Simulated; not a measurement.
# Y2V2O8, a composed functional: a self-consistent calculation at fixed positions

Program: an electronic-structure code (development build), plane waves with its own PAW datasets. The cell is disordered. It was generated, and needn't be a real material.

## Input

Lengths are in Å, energies in eV and positions fractional. Keys for the starting density, mixing and convergence are left out.

```yaml
crystal:
  lattice:
    - [4.919021, -0.81377, -1.223169]
    - [-0.475485, 6.433154, 0.201085]
    - [3.344336, -0.711575, 4.493018]
  atoms:
    - { symbol: "Y", position: [0.294901, 0.081882, 0.36384] }
    - { symbol: "Y", position: [0.798648, 0.4537, 0.515375] }
    - { symbol: V, position: [0.096028, 0.425443, 0.906387] }
    - { symbol: V, position: [0.822266, 0.957899, 0.900553] }
    - { symbol: O, position: [0.405066, 0.986558, 0.757785] }
    - { symbol: O, position: [0.742345, 0.98387, 0.495822] }
    - { symbol: O, position: [0.513294, 0.355733, 0.987716] }
    - { symbol: O, position: [0.347169, 0.479723, 0.293618] }
    - { symbol: O, position: [0.369526, 0.688228, 0.105509] }
    - { symbol: O, position: [0.947436, 0.734668, 0.164418] }
    - { symbol: O, position: [0.464363, 0.723634, 0.744154] }
    - { symbol: O, position: [0.583441, 0.777592, 0.298907] }
kpoints:
  mp_grid: { grid: [4, 3, 4], shift: [0.0, 0.0, 0.5] }
magnetization:
  spin_polarized: false
scf:
  occupations: { method: fermi_dirac }
  lower_state_search: "off"
hamiltonian:
  pseudopotentials: { kind: paw }
  xc: { exchange: { slater: 0.17, rpbe: 0.83 }, correlation: lyp }
basis:
  ecutwfc: 420
```

## Result

- Free energy: -17972.3313 eV per cell, -1497.6943 eV per atom (its zero depends on the PAW datasets)
- Energy extrapolated to zero smearing: -17972.0942 eV per cell
- Valence electrons: 96
- k-points at the start of the run: 24
- Spin: not polarised

Electrons near each atom are the smooth valence density's integral over a sphere (radii in Å: Y 1.40, V 1.40, O 0.95). The spheres may overlap, only waves up to 11 Å⁻¹ are summed, and the values aren't ionic charges.

| Atom | Electrons |
|---|---|
| Y 1 | 8.71 |
| Y 2 | 8.71 |
| V 3 | 11.66 |
| V 4 | 11.61 |
| O 5 | 5.37 |
| O 6 | 5.43 |
| O 7 | 5.43 |
| O 8 | 5.44 |
| O 9 | 5.42 |
| O 10 | 5.41 |
| O 11 | 5.43 |
| O 12 | 5.39 |

Long-wave Fourier components of the smooth valence density, as its integral over the cell times exp(-iG·r), in electrons:

| h k l | d, Å | Re | Im |
|---|---|---|---|
| 0 1 0 | 6.261 | -0.42 | 8.49 |
| 0 0 1 | 5.171 | 8.53 | -0.07 |
| 1 0 0 | 4.618 | -7.73 | 1.10 |
| 1 0 1 | 4.360 | 0.36 | -1.86 |
| 1 -1 0 | 4.124 | 2.06 | 15.2 |
| 0 1 -1 | 4.103 | -10.3 | -2.07 |
| 1 -1 1 | 4.049 | -5.31 | 2.79 |
| 0 1 1 | 3.881 | -0.56 | 7.53 |
| 1 1 0 | 3.410 | -9.16 | 3.88 |
| 1 1 1 | 3.241 | 5.28 | 13.3 |
| 0 2 0 | 3.131 | 15.7 | 12.5 |
| 1 0 -1 | 2.936 | 9.62 | -8.02 |
| 1 -2 1 | 2.882 | -2.13 | -0.45 |
| 1 -2 0 | 2.866 | 17.2 | -1.99 |

This state isn't known to be the ground state.
